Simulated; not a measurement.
# SY, revPBE: a self-consistent calculation at fixed positions

Program: an electronic-structure code (development build), plane waves with its own PAW datasets. The cell is a known structure type with other elements put in, at an estimated volume. It was generated, and needn't be a real material.

## Input

Lengths are in Å, energies in eV and positions fractional. Keys for the starting density, mixing and convergence are left out.

```yaml
crystal:
  lattice:
    - [0.0, 2.821122, 2.821122]
    - [2.821122, 0.0, 2.821122]
    - [2.821122, 2.821122, 0.0]
  atoms:
    - { symbol: S, position: [0.5, 0.5, 0.5] }
    - { symbol: "Y", position: [0.0, 0.0, 0.0] }
kpoints:
  mp_grid: { grid: [6, 6, 6], shift: [0.0, 0.0, 0.0] }
magnetization:
  spin_polarized: false
scf:
  occupations: { method: fermi_dirac }
  lower_state_search: "off"
hamiltonian:
  pseudopotentials: { kind: paw }
  xc: revpbe
basis:
  ecutwfc: 420
```

## Result

- Free energy: -4762.0199 eV per cell, -2381.0099 eV per atom (its zero depends on the PAW datasets)
- Energy extrapolated to zero smearing: -4762.0101 eV per cell
- Valence electrons: 17
- k-points at the start of the run: 16
- Spin: not polarised

Electrons near each atom are the smooth valence density's integral over a sphere (radii in Å: S 1.32, Y 1.40). The spheres may overlap, only waves up to 11 Å⁻¹ are summed, and the values aren't ionic charges.

| Atom | Electrons |
|---|---|
| S 1 | 5.45 |
| Y 2 | 8.88 |

Long-wave Fourier components of the smooth valence density, as its integral over the cell times exp(-iG·r), in electrons:

| h k l | d, Å | Re | Im |
|---|---|---|---|
| 0 0 1 | 3.258 | 2.70 | 0.00 |
| 0 1 0 | 3.258 | 2.70 | 0.00 |
| 1 0 0 | 3.258 | 2.70 | 0.00 |
| 1 1 1 | 3.258 | 2.70 | 0.00 |
| 0 1 1 | 2.821 | 7.22 | 0.00 |
| 1 0 1 | 2.821 | 7.22 | 0.00 |
| 1 1 0 | 2.821 | 7.22 | 0.00 |
| 1 2 1 | 1.995 | 3.61 | 0.00 |
| 2 1 1 | 1.995 | 3.61 | 0.00 |
| 0 1 -1 | 1.995 | 3.61 | 0.00 |
| 1 0 -1 | 1.995 | 3.61 | 0.00 |
| 1 1 2 | 1.995 | 3.61 | 0.00 |
| 1 -1 0 | 1.995 | 3.61 | 0.00 |
| 0 1 2 | 1.701 | 1.72 | 0.00 |

This state isn't known to be the ground state.
